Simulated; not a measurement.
# Ni2Se4Ti, PBE with spin-orbit coupling: a self-consistent calculation at fixed positions

Program: an electronic-structure code (development build), plane waves with its own PAW datasets. The cell is a known structure type with other elements put in, at an estimated volume. It was generated, and needn't be a real material.

## Input

Lengths are in Å, energies in eV and positions fractional. Keys for the starting density, mixing and convergence are left out.

```yaml
crystal:
  lattice:
    - [0.0, 5.044353, 0.0]
    - [5.044353, 0.0, 0.0]
    - [2.522177, 2.522177, -4.879456]
  atoms:
    - { symbol: Ni, position: [0.75, 0.25, 0.5], spin: 2, spin_axis: [0.41729, 0.41729, -0.8073] }
    - { symbol: Se, position: [0.3738, 0.4384, 0.7104] }
    - { symbol: Se, position: [0.5616, 0.0842, 0.2896] }
    - { symbol: Se, position: [0.9158, 0.8512, 0.7104] }
    - { symbol: Se, position: [0.1488, 0.6262, 0.2896] }
    - { symbol: Ni, position: [0.5, 0.5, 0.0], spin: 2, spin_axis: [0.41729, 0.41729, -0.8073] }
    - { symbol: Ti, position: [0.0, 0.0, 0.0], spin: 1, spin_axis: [0.41729, 0.41729, -0.8073] }
kpoints:
  mp_grid: { grid: [4, 4, 4], shift: [0.0, 0.0, 0.0] }
magnetization:
  noncollinear: true
  spin_orbit: true
scf:
  occupations: { method: fermi_dirac }
hamiltonian:
  pseudopotentials: { kind: paw_fr }
  xc: pbe
basis:
  ecutwfc: 420
```

## Result

- Free energy: -36058.3437 eV per cell, -5151.1920 eV per atom (its zero depends on the PAW datasets)
- Energy extrapolated to zero smearing: -36058.2326 eV per cell
- Valence electrons: 112
- k-points at the start of the run: 64
- Spin: spinor wavefunctions, with every site's spin moment under 0.01 μB

Electrons near each atom are the smooth valence density's integral over a sphere (radii in Å: Ni 1.38, Se 1.40, Ti 1.40). The spheres may overlap, only waves up to 11 Å⁻¹ are summed, and the values aren't ionic charges.

| Atom | Electrons |
|---|---|
| Ni 1 | 17.99 |
| Se 2 | 15.31 |
| Se 3 | 15.31 |
| Se 4 | 15.31 |
| Se 5 | 15.31 |
| Ni 6 | 18.14 |
| Ti 7 | 11.27 |

Long-wave Fourier components of the smooth valence density, as its integral over the cell times exp(-iG·r), in electrons:

| h k l | d, Å | Re | Im |
|---|---|---|---|
| 0 0 1 | 4.880 | -3.71 | 0.00 |
| 0 1 1 | 4.481 | -8.63 | 7.30 |
| 1 0 1 | 4.481 | -8.63 | -7.30 |
| 0 1 0 | 4.481 | -8.63 | -7.30 |
| 1 0 0 | 4.481 | -8.63 | 7.30 |
| 1 -1 0 | 3.567 | 6.51 | 0.00 |
| 1 1 1 | 3.567 | 6.51 | 0.00 |
| 1 1 2 | 2.880 | 34.0 | -39.2 |
| 1 -1 1 | 2.880 | 34.0 | 39.2 |
| 1 -1 -1 | 2.880 | 34.0 | -39.2 |
| 1 1 0 | 2.880 | 34.0 | 39.2 |
| 0 1 2 | 2.734 | -3.62 | -16.2 |
| 1 0 2 | 2.734 | -3.62 | 16.2 |
| 0 1 -1 | 2.734 | -3.62 | 16.2 |

This state isn't known to be the ground state.
